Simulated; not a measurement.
# Sr4Hf4O12, a composed functional: a self-consistent calculation at fixed positions

Program: an electronic-structure code (development build), plane waves with its own PAW datasets. The cell is strained, with displaced atoms. It was generated, and needn't be a real material.

## Input

Lengths are in Å, energies in eV and positions fractional. Keys for the starting density, mixing and convergence are left out.

```yaml
crystal:
  lattice:
    - [4.145912, -0.027223, -4.063269]
    - [-0.034785, 8.208784, 0.019661]
    - [4.17229, -0.007562, 4.089647]
  atoms:
    - { symbol: Sr, position: [0.992607, 0.003835, 0.989366] }
    - { symbol: Sr, position: [0.00395, 0.493113, 0.002558] }
    - { symbol: Sr, position: [0.491888, 0.000645, 0.510505] }
    - { symbol: Sr, position: [0.495009, 0.499913, 0.504409] }
    - { symbol: Hf, position: [0.004584, 0.252141, 0.493895] }
    - { symbol: Hf, position: [0.993842, 0.747787, 0.494913] }
    - { symbol: Hf, position: [0.504376, 0.248622, 0.000818] }
    - { symbol: Hf, position: [0.483761, 0.752673, 0.009127] }
    - { symbol: O, position: [0.239815, 0.245497, 0.257144] }
    - { symbol: O, position: [0.226709, 0.727545, 0.254324] }
    - { symbol: O, position: [0.768466, 0.256178, 0.742424] }
    - { symbol: O, position: [0.744271, 0.740742, 0.750711] }
    - { symbol: O, position: [0.251953, 0.262293, 0.749641] }
    - { symbol: O, position: [0.256874, 0.750219, 0.748613] }
    - { symbol: O, position: [0.763132, 0.255563, 0.24352] }
    - { symbol: O, position: [0.74825, 0.740787, 0.261818] }
    - { symbol: O, position: [0.994663, 0.00558, 0.492421] }
    - { symbol: O, position: [0.005564, 0.502542, 0.491341] }
    - { symbol: O, position: [0.503984, 0.006965, 0.013831] }
    - { symbol: O, position: [0.510482, 0.490128, 0.005566] }
kpoints:
  mp_grid: { grid: [3, 3, 3], shift: [0.0, 0.5, 0.5] }
magnetization:
  spin_polarized: false
scf:
  occupations: { method: fermi_dirac }
  lower_state_search: "off"
hamiltonian:
  pseudopotentials: { kind: paw }
  xc: { exchange: r2scan, correlation: pbe }
basis:
  ecutwfc: 500
```

## Result

- Free energy: -84006.6248 eV per cell, -4200.3312 eV per atom (its zero depends on the PAW datasets)
- Energy extrapolated to zero smearing: -84006.6248 eV per cell
- Valence electrons: 216
- k-points at the start of the run: 14
- Spin: not polarised

Electrons near each atom are the smooth valence density's integral over a sphere (radii in Å: Sr 1.40, Hf 1.40, O 0.95). The spheres may overlap, only waves up to 11 Å⁻¹ are summed, and the values aren't ionic charges.

| Atom | Electrons |
|---|---|
| Sr 1 | 7.95 |
| Sr 2 | 7.97 |
| Sr 3 | 7.95 |
| Sr 4 | 7.97 |
| Hf 5 | 24.85 |
| Hf 6 | 24.70 |
| Hf 7 | 24.55 |
| Hf 8 | 24.33 |
| O 9 | 5.85 |
| O 10 | 5.86 |
| O 11 | 5.83 |
| O 12 | 5.79 |
| O 13 | 5.79 |
| O 14 | 5.79 |
| O 15 | 5.81 |
| O 16 | 5.80 |
| O 17 | 5.80 |
| O 18 | 5.83 |
| O 19 | 5.83 |
| O 20 | 5.81 |

Long-wave Fourier components of the smooth valence density, as its integral over the cell times exp(-iG·r), in electrons:

| h k l | d, Å | Re | Im |
|---|---|---|---|
| 0 1 0 | 8.209 | -2.37 | -1.47 |
| 0 0 1 | 5.841 | -1.01 | -3.15 |
| 1 0 0 | 5.804 | 1.97 | -1.33 |
| 0 1 -1 | 4.765 | 0.29 | -2.02 |
| 1 -1 0 | 4.760 | -2.43 | 1.41 |
| 0 1 1 | 4.754 | 1.97 | -0.49 |
| 1 1 0 | 4.718 | -0.05 | -0.48 |
| 1 0 1 | 4.159 | -78.0 | -2.25 |
| 0 2 0 | 4.104 | -77.5 | -1.24 |
| 1 0 -1 | 4.076 | -77.5 | 1.18 |
| 1 -1 1 | 3.723 | -3.81 | 0.23 |
| 1 1 1 | 3.697 | 4.23 | 1.04 |
| 1 -1 -1 | 3.658 | -4.66 | -1.17 |
| 1 1 -1 | 3.644 | 4.21 | -0.34 |

This state isn't known to be the ground state.
